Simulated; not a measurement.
# FeAlF5, RPBE: a self-consistent calculation at fixed positions

Program: an electronic-structure code (development build), plane waves with its own PAW datasets. The cell is strained, with displaced atoms. It was generated, and needn't be a real material.

## Input

Lengths are in Å, energies in eV and positions fractional. Keys for the starting density, mixing and convergence are left out.

```yaml
crystal:
  lattice:
    - [-0.000465, 0.000711, 3.665979]
    - [3.826385, -3.191775, 1.831885]
    - [3.829513, 3.194965, -1.832855]
  atoms:
    - { symbol: Fe, position: [0.017114, 0.96583, 0.003436] }
    - { symbol: Al, position: [0.973878, 0.517984, 0.491574] }
    - { symbol: F, position: [0.0541, 0.732582, 0.766042] }
    - { symbol: F, position: [0.994928, 0.271095, 0.25559] }
    - { symbol: F, position: [0.463104, 0.516824, 0.491036] }
    - { symbol: F, position: [0.709121, 0.791189, 0.202212] }
    - { symbol: F, position: [0.362523, 0.205123, 0.793267] }
kpoints:
  mp_grid: { grid: [6, 4, 4], shift: [0.5, 0.5, 0.0] }
magnetization:
  spin_polarized: false
scf:
  occupations: { method: fermi_dirac }
  lower_state_search: "off"
hamiltonian:
  pseudopotentials: { kind: paw }
  xc: rpbe
basis:
  ecutwfc: 420
```

## Result

- Free energy: -9080.8106 eV per cell, -1297.2587 eV per atom (its zero depends on the PAW datasets)
- Energy extrapolated to zero smearing: -9080.7119 eV per cell
- Valence electrons: 54
- k-points at the start of the run: 48
- Spin: not polarised

Electrons near each atom are the smooth valence density's integral over a sphere (radii in Å: Fe 1.40, Al 1.40, F 0.96). The spheres may overlap, only waves up to 11 Å⁻¹ are summed, and the values aren't ionic charges.

| Atom | Electrons |
|---|---|
| Fe 1 | 15.44 |
| Al 2 | 3.84 |
| F 3 | 6.80 |
| F 4 | 6.75 |
| F 5 | 6.82 |
| F 6 | 6.76 |
| F 7 | 6.70 |

Long-wave Fourier components of the smooth valence density, as its integral over the cell times exp(-iG·r), in electrons:

| h k l | d, Å | Re | Im |
|---|---|---|---|
| 0 0 1 | 4.907 | 9.94 | -0.74 |
| 0 1 0 | 4.903 | 7.47 | 3.68 |
| 0 1 1 | 3.828 | 19.1 | 3.38 |
| 1 0 -1 | 3.307 | 4.29 | 2.84 |
| 1 1 0 | 3.306 | 6.76 | 4.26 |
| 0 1 -1 | 3.194 | 18.9 | 2.36 |
| 1 0 0 | 3.180 | 12.4 | -3.05 |
| 1 1 -1 | 3.179 | 16.8 | 0.19 |
| 0 0 2 | 2.453 | -2.77 | 1.25 |
| 0 2 0 | 2.451 | -3.72 | 3.18 |
| 1 0 -2 | 2.446 | -5.07 | -0.90 |
| 1 1 1 | 2.446 | -8.53 | 3.16 |
| 1 -1 -1 | 2.446 | -8.40 | -2.60 |
| 1 2 0 | 2.445 | -5.26 | 4.91 |

This state isn't known to be the ground state.
